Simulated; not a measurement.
# Cs2Lu2Cd2Te6, a composed functional: a self-consistent calculation at fixed positions

Program: an electronic-structure code (development build), plane waves with its own PAW datasets. The cell matches entry 4304175 of the Crystallography Open Database, at 0.981 times its volume per atom.

## Input

Lengths are in Å, energies in eV and positions fractional. Keys for the starting density, mixing and convergence are left out.

```yaml
crystal:
  lattice:
    - [2.20800254, 8.36745517, 0.0]
    - [2.20800254, -8.36745517, 0.0]
    - [0.0, 0.0, -11.59847239]
  atoms:
    - { symbol: Cs, position: [0.74838, 0.25162, 0.25] }
    - { symbol: Cs, position: [0.25162, 0.74838, 0.75] }
    - { symbol: Lu, position: [0.0, 0.0, 0.5] }
    - { symbol: Lu, position: [0.0, 0.0, 0.0] }
    - { symbol: Cd, position: [0.45883, 0.54117, 0.25] }
    - { symbol: Cd, position: [0.54117, 0.45883, 0.75] }
    - { symbol: Te, position: [0.37814, 0.62186, 0.4571] }
    - { symbol: Te, position: [0.62186, 0.37814, 0.9571] }
    - { symbol: Te, position: [0.62186, 0.37814, 0.5429] }
    - { symbol: Te, position: [0.37814, 0.62186, 0.0429] }
    - { symbol: Te, position: [0.0632, 0.9368, 0.25] }
    - { symbol: Te, position: [0.9368, 0.0632, 0.75] }
kpoints:
  mp_grid: { grid: [4, 4, 2], shift: [0.0, 0.0, 0.0] }
magnetization:
  spin_polarized: false
scf:
  occupations: { method: gaussian, width: 0.0153 }
  lower_state_search: "off"
hamiltonian:
  pseudopotentials: { kind: paw }
  xc: { exchange: { pbe: 0.84, rpw86: 0.16 }, correlation: vwn5 }
basis:
  ecutwfc: 420
```

## Result

- Free energy: -100077.8602 eV per cell, -8339.8217 eV per atom (its zero depends on the PAW datasets)
- Energy extrapolated to zero smearing: -100077.8602 eV per cell
- Valence electrons: 204
- k-points at the start of the run: 14
- Spin: not polarised

Electrons near each atom are the smooth valence density's integral over a sphere (radii in Å: Cs 1.40, Lu 1.40, Cd 1.40, Te 1.40). The spheres may overlap, only waves up to 11 Å⁻¹ are summed, and the values aren't ionic charges.

| Atom | Electrons |
|---|---|
| Cs 1 | 6.70 |
| Cs 2 | 6.70 |
| Lu 3 | 22.77 |
| Lu 4 | 22.77 |
| Cd 5 | 18.84 |
| Cd 6 | 18.84 |
| Te 7 | 14.27 |
| Te 8 | 14.27 |
| Te 9 | 14.27 |
| Te 10 | 14.27 |
| Te 11 | 14.30 |
| Te 12 | 14.30 |

Long-wave Fourier components of the smooth valence density, as its integral over the cell times exp(-iG·r), in electrons:

| h k l | d, Å | Re | Im |
|---|---|---|---|
| 1 -1 0 | 8.367 | 87.5 | 0.00 |
| 1 -1 1 | 6.786 | 12.6 | 0.00 |
| 1 -1 -1 | 6.786 | -12.6 | 0.00 |
| 0 0 2 | 5.799 | 15.7 | 0.00 |
| 1 -1 2 | 4.766 | 7.58 | 0.00 |
| 1 -1 -2 | 4.766 | 7.58 | 0.00 |
| 0 1 0 | 4.270 | -3.67 | 0.00 |
| 1 0 0 | 4.270 | -3.67 | 0.00 |
| 2 -2 0 | 4.184 | 17.9 | 0.00 |
| 0 1 1 | 4.007 | 16.4 | 0.00 |
| 0 1 -1 | 4.007 | -16.4 | 0.00 |
| 1 0 1 | 4.007 | -16.4 | 0.00 |
| 1 0 -1 | 4.007 | 16.4 | 0.00 |
| 2 -2 1 | 3.936 | 4.99 | 0.00 |

This state isn't known to be the ground state.
